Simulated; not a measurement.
# Y2C4, a composed functional: a self-consistent calculation at fixed positions

Program: an electronic-structure code (development build), plane waves with its own PAW datasets. The cell is disordered. It was generated, and needn't be a real material.

## Input

Lengths are in Å, energies in eV and positions fractional. Keys for the starting density, mixing and convergence are left out.

```yaml
crystal:
  lattice:
    - [4.471462, -0.581, -0.254819]
    - [-0.088278, 3.98047, 0.353817]
    - [-0.06363, -0.208955, 4.985966]
  atoms:
    - { symbol: "Y", position: [0.551385, 0.541258, 0.643283] }
    - { symbol: "Y", position: [0.956919, 0.179122, 0.091026] }
    - { symbol: C, position: [0.607859, 0.608503, 0.144146] }
    - { symbol: C, position: [0.869196, 0.108011, 0.585597] }
    - { symbol: C, position: [0.224462, 0.98041, 0.603806] }
    - { symbol: C, position: [0.415076, 0.953211, 0.963676] }
kpoints:
  mp_grid: { grid: [4, 5, 4], shift: [0.5, 0.5, 0.5] }
magnetization:
  spin_polarized: false
scf:
  occupations: { method: fermi_dirac }
  lower_state_search: "off"
hamiltonian:
  pseudopotentials: { kind: paw }
  xc: { exchange: { rpw86: 0.43, b88: 0.57 }, correlation: lyp }
basis:
  ecutwfc: 420
```

## Result

- Free energy: -8750.7433 eV per cell, -1458.4572 eV per atom (its zero depends on the PAW datasets)
- Energy extrapolated to zero smearing: -8750.7019 eV per cell
- Valence electrons: 38
- k-points at the start of the run: 40
- Spin: not polarised

Electrons near each atom are the smooth valence density's integral over a sphere (radii in Å: Y 1.40, C 1.06). The spheres may overlap, only waves up to 11 Å⁻¹ are summed, and the values aren't ionic charges.

| Atom | Electrons |
|---|---|
| Y 1 | 9.03 |
| Y 2 | 8.93 |
| C 3 | 3.53 |
| C 4 | 3.64 |
| C 5 | 3.55 |
| C 6 | 3.52 |

Long-wave Fourier components of the smooth valence density, as its integral over the cell times exp(-iG·r), in electrons:

| h k l | d, Å | Re | Im |
|---|---|---|---|
| 0 0 1 | 4.977 | 1.52 | 3.71 |
| 1 0 0 | 4.454 | -2.54 | 4.13 |
| 0 1 0 | 3.946 | 2.11 | -3.23 |
| 1 0 -1 | 3.417 | 1.54 | 5.57 |
| 1 0 1 | 3.229 | 4.32 | -4.71 |
| 1 -1 0 | 3.206 | 6.94 | 4.56 |
| 0 1 1 | 3.151 | 0.77 | -3.41 |
| 0 1 -1 | 3.037 | 4.75 | -1.35 |
| 1 -1 -1 | 2.788 | -6.03 | 2.16 |
| 1 1 0 | 2.753 | 8.98 | -11.6 |
| 1 -1 1 | 2.611 | 0.01 | 4.20 |
| 0 0 2 | 2.489 | 3.45 | -12.1 |
| 1 1 -1 | 2.418 | -2.56 | -4.23 |
| 1 1 1 | 2.400 | -2.78 | -0.45 |

This state isn't known to be the ground state.
